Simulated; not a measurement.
# Tm2Si2O7, BLYP: a self-consistent calculation at fixed positions

Program: an electronic-structure code (development build), plane waves with its own PAW datasets. The cell is strained, with displaced atoms. It was generated, and needn't be a real material.

## Input

Lengths are in Å, energies in eV and positions fractional. Keys for the starting density, mixing and convergence are left out.

```yaml
crystal:
  lattice:
    - [3.350469, 4.461596, -0.000398]
    - [3.379012, -4.483454, -0.014814]
    - [0.955701, -0.010508, -4.560487]
  atoms:
    - { symbol: Tm, position: [0.685298, 0.309223, 0.499303] }
    - { symbol: Tm, position: [0.309017, 0.707458, 0.474712] }
    - { symbol: Si, position: [0.227883, 0.232985, 0.091218] }
    - { symbol: Si, position: [0.785931, 0.766216, 0.908142] }
    - { symbol: O, position: [0.386616, 0.372306, 0.818107] }
    - { symbol: O, position: [0.624635, 0.60783, 0.207014] }
    - { symbol: O, position: [0.992984, 0.998308, 0.997103] }
    - { symbol: O, position: [0.394732, 0.079838, 0.284911] }
    - { symbol: O, position: [0.915026, 0.637451, 0.746834] }
    - { symbol: O, position: [0.631773, 0.919327, 0.71561] }
    - { symbol: O, position: [0.080253, 0.390456, 0.294856] }
kpoints:
  mp_grid: { grid: [4, 4, 4], shift: [0.0, 0.0, 0.5] }
magnetization:
  spin_polarized: false
scf:
  occupations: { method: fermi_dirac, width: 0.0104 }
  lower_state_search: "off"
hamiltonian:
  pseudopotentials: { kind: paw }
  xc: blyp
basis:
  ecutwfc: 420
```

## Result

- Free energy: -31145.2604 eV per cell, -2831.3873 eV per atom (its zero depends on the PAW datasets)
- Energy extrapolated to zero smearing: -31145.2488 eV per cell
- Valence electrons: 96
- k-points at the start of the run: 32
- Spin: not polarised

Electrons near each atom are the smooth valence density's integral over a sphere (radii in Å: Tm 1.40, Si 1.40, O 0.95). The spheres may overlap, only waves up to 11 Å⁻¹ are summed, and the values aren't ionic charges.

| Atom | Electrons |
|---|---|
| Tm 1 | 21.03 |
| Tm 2 | 20.99 |
| Si 3 | 7.35 |
| Si 4 | 8.91 |
| O 5 | 6.02 |
| O 6 | 5.94 |
| O 7 | 5.93 |
| O 8 | 5.88 |
| O 9 | 6.07 |
| O 10 | 5.85 |
| O 11 | 5.86 |

Long-wave Fourier components of the smooth valence density, as its integral over the cell times exp(-iG·r), in electrons:

| h k l | d, Å | Re | Im |
|---|---|---|---|
| 0 1 0 | 5.316 | -12.7 | 0.95 |
| 1 0 0 | 5.288 | -15.1 | 1.12 |
| 0 0 1 | 4.558 | -28.8 | -2.93 |
| 1 -1 0 | 4.472 | -14.5 | -3.07 |
| 0 1 1 | 3.792 | 8.57 | 1.78 |
| 1 0 1 | 3.773 | 7.17 | 2.20 |
| 1 1 0 | 3.292 | 17.4 | 0.75 |
| 0 1 -1 | 3.203 | 15.8 | -1.93 |
| 1 0 -1 | 3.202 | 23.5 | -1.42 |
| 1 -1 -1 | 3.198 | 33.7 | -3.23 |
| 1 -1 1 | 3.187 | 37.0 | 4.00 |
| 1 1 1 | 2.978 | -37.9 | -0.48 |
| 1 -2 0 | 2.722 | 20.6 | 3.33 |
| 2 -1 0 | 2.710 | 23.3 | 4.24 |

This state isn't known to be the ground state.
